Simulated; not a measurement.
# Au2Ba2, a composed functional: a self-consistent calculation at fixed positions

Program: an electronic-structure code (development build), plane waves with its own PAW datasets. The cell is a known structure type with other elements put in, at an estimated volume, with no exact symmetry. It was generated, and needn't be a real material.

## Input

Lengths are in Å, energies in eV and positions fractional. Keys for the starting density, mixing and convergence are left out.

```yaml
crystal:
  lattice:
    - [2.6359493, 4.64432102, 0.05220217]
    - [-2.63960811, 4.64643327, 0.03593249]
    - [0.01743742, 0.05453766, 5.85653419]
  atoms:
    - { symbol: Au, position: [0.995767, 0.005379, 0.010291] }
    - { symbol: Au, position: [0.994485, 0.01023, 0.496885] }
    - { symbol: Ba, position: [0.324506, 0.353852, 0.253985] }
    - { symbol: Ba, position: [0.667936, 0.667665, 0.750397] }
kpoints:
  mp_grid: { grid: [4, 4, 3], shift: [0.5, 0.0, 0.5] }
magnetization:
  spin_polarized: false
scf:
  occupations: { method: fermi_dirac }
  lower_state_search: "off"
hamiltonian:
  pseudopotentials: { kind: paw }
  xc: { exchange: r2scan, correlation: pbe }
basis:
  ecutwfc: 500
```

## Result

- Free energy: -38253.4373 eV per cell, -9563.3593 eV per atom (its zero depends on the PAW datasets)
- Energy extrapolated to zero smearing: -38253.3899 eV per cell
- Valence electrons: 58
- k-points at the start of the run: 24
- Spin: not polarised

Electrons near each atom are the smooth valence density's integral over a sphere (radii in Å: Au 1.40, Ba 1.40). The spheres may overlap, only waves up to 11 Å⁻¹ are summed, and the values aren't ionic charges.

| Atom | Electrons |
|---|---|
| Au 1 | 17.83 |
| Au 2 | 17.84 |
| Ba 3 | 7.35 |
| Ba 4 | 7.34 |

Long-wave Fourier components of the smooth valence density, as its integral over the cell times exp(-iG·r), in electrons:

| h k l | d, Å | Re | Im |
|---|---|---|---|
| 0 0 1 | 5.856 | -0.19 | -1.40 |
| 1 1 0 | 4.645 | 25.3 | -0.32 |
| 0 1 0 | 4.589 | 24.3 | -1.06 |
| 1 0 0 | 4.586 | 25.2 | 0.82 |
| 1 1 1 | 3.673 | 8.15 | -1.30 |
| 1 0 1 | 3.636 | -7.99 | -1.32 |
| 0 1 1 | 3.619 | -7.54 | -0.10 |
| 1 1 -1 | 3.606 | -7.92 | 1.67 |
| 0 1 -1 | 3.605 | 7.62 | 1.13 |
| 1 0 -1 | 3.585 | 7.89 | 1.31 |
| 0 0 2 | 2.928 | 16.2 | -0.85 |
| 1 2 0 | 2.671 | 26.1 | -1.99 |
| 2 1 0 | 2.669 | 26.2 | 0.15 |
| 1 -1 0 | 2.638 | 25.7 | 2.11 |

This state isn't known to be the ground state.
